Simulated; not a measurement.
# Sb2Na2Ti2O, PBE +U: a self-consistent calculation at fixed positions

Program: an electronic-structure code (development build), plane waves with its own PAW datasets. The cell is strained, with displaced atoms. It was generated, and needn't be a real material.

## Input

Lengths are in Å, energies in eV and positions fractional. Keys for the starting density, mixing and convergence are left out.

```yaml
crystal:
  lattice:
    - [0.060469, 4.226811, -0.026565]
    - [4.067309, 0.060469, -0.014627]
    - [2.093051, 2.196603, -8.166225]
  atoms:
    - { symbol: Sb, position: [0.128219, 0.105605, 0.740935], spin: 0.0 }
    - { symbol: Sb, position: [0.862779, 0.918635, 0.225844], spin: 0.0 }
    - { symbol: Na, position: [0.329732, 0.300612, 0.353769], spin: 0.0 }
    - { symbol: Na, position: [0.631946, 0.691677, 0.621579], spin: 0.0 }
    - { symbol: Ti, position: [0.500502, 0.014224, 0.984821], spin: 1.0 }
    - { symbol: Ti, position: [0.992617, 0.518533, 0.982186], spin: -1.0 }
    - { symbol: O, position: [0.44447, 0.458974, 0.031801], spin: 0.0 }
kpoints:
  mp_grid: { grid: [5, 5, 3], shift: [0.0, 0.5, 0.5] }
magnetization:
  spin_polarized: true
scf:
  occupations: { method: fermi_dirac }
hamiltonian:
  pseudopotentials: { kind: paw }
  xc: pbe
  hubbard:
    projectors: all-electron-ortho-atomic
    sites: [{ species: Ti, l: d, u: 6.78, j: 0.78 }]
basis:
  ecutwfc: 420
```

## Result

- Free energy: -21504.0917 eV per cell, -3072.0131 eV per atom (its zero depends on the PAW datasets)
- Energy extrapolated to zero smearing: -21504.0402 eV per cell
- Valence electrons: 78
- k-points at the start of the run: 38
- Spin: collinear
- Total spin moment of the cell: about -0.8 μB

Electrons near each atom are the smooth valence density's integral over a sphere (radii in Å: Sb 1.40, Na 1.40, Ti 1.40, O 0.95). The spheres may overlap, only waves up to 11 Å⁻¹ are summed, and the values aren't ionic charges. The spin moments are the program's own, from other spheres that don't overlap.

| Atom | Electrons | Spin moment, μB |
|---|---|---|
| Sb 1 | 13.37 | 0.03 |
| Sb 2 | 13.33 | 0.04 |
| Na 3 | 8.34 | 0.00 |
| Na 4 | 8.34 | 0.00 |
| Ti 5 | 11.00 | 0.58 |
| Ti 6 | 11.06 | -1.17 |
| O 7 | 5.77 | -0.02 |

Long-wave Fourier components of the smooth valence density, as its integral over the cell times exp(-iG·r), in electrons:

| h k l | d, Å | Re | Im |
|---|---|---|---|
| 0 0 1 | 8.145 | 17.6 | 0.39 |
| 1 0 1 | 4.103 | 8.82 | 1.50 |
| 1 0 0 | 4.077 | 1.61 | -1.99 |
| 0 0 2 | 4.072 | -1.23 | -3.21 |
| 0 1 1 | 3.951 | 0.80 | -0.54 |
| 0 1 0 | 3.938 | 8.21 | -2.59 |
| 1 0 2 | 3.355 | -4.46 | 1.52 |
| 1 0 -1 | 3.314 | -3.80 | -0.66 |
| 0 1 2 | 3.265 | -6.24 | 1.06 |
| 0 1 -1 | 3.244 | -1.14 | -0.69 |
| 1 1 1 | 2.973 | 20.1 | 5.37 |
| 1 -1 0 | 2.888 | 19.5 | 1.59 |
| 1 1 2 | 2.806 | -19.7 | -3.83 |
| 1 1 0 | 2.781 | -14.9 | 2.42 |

This state isn't known to be the ground state.
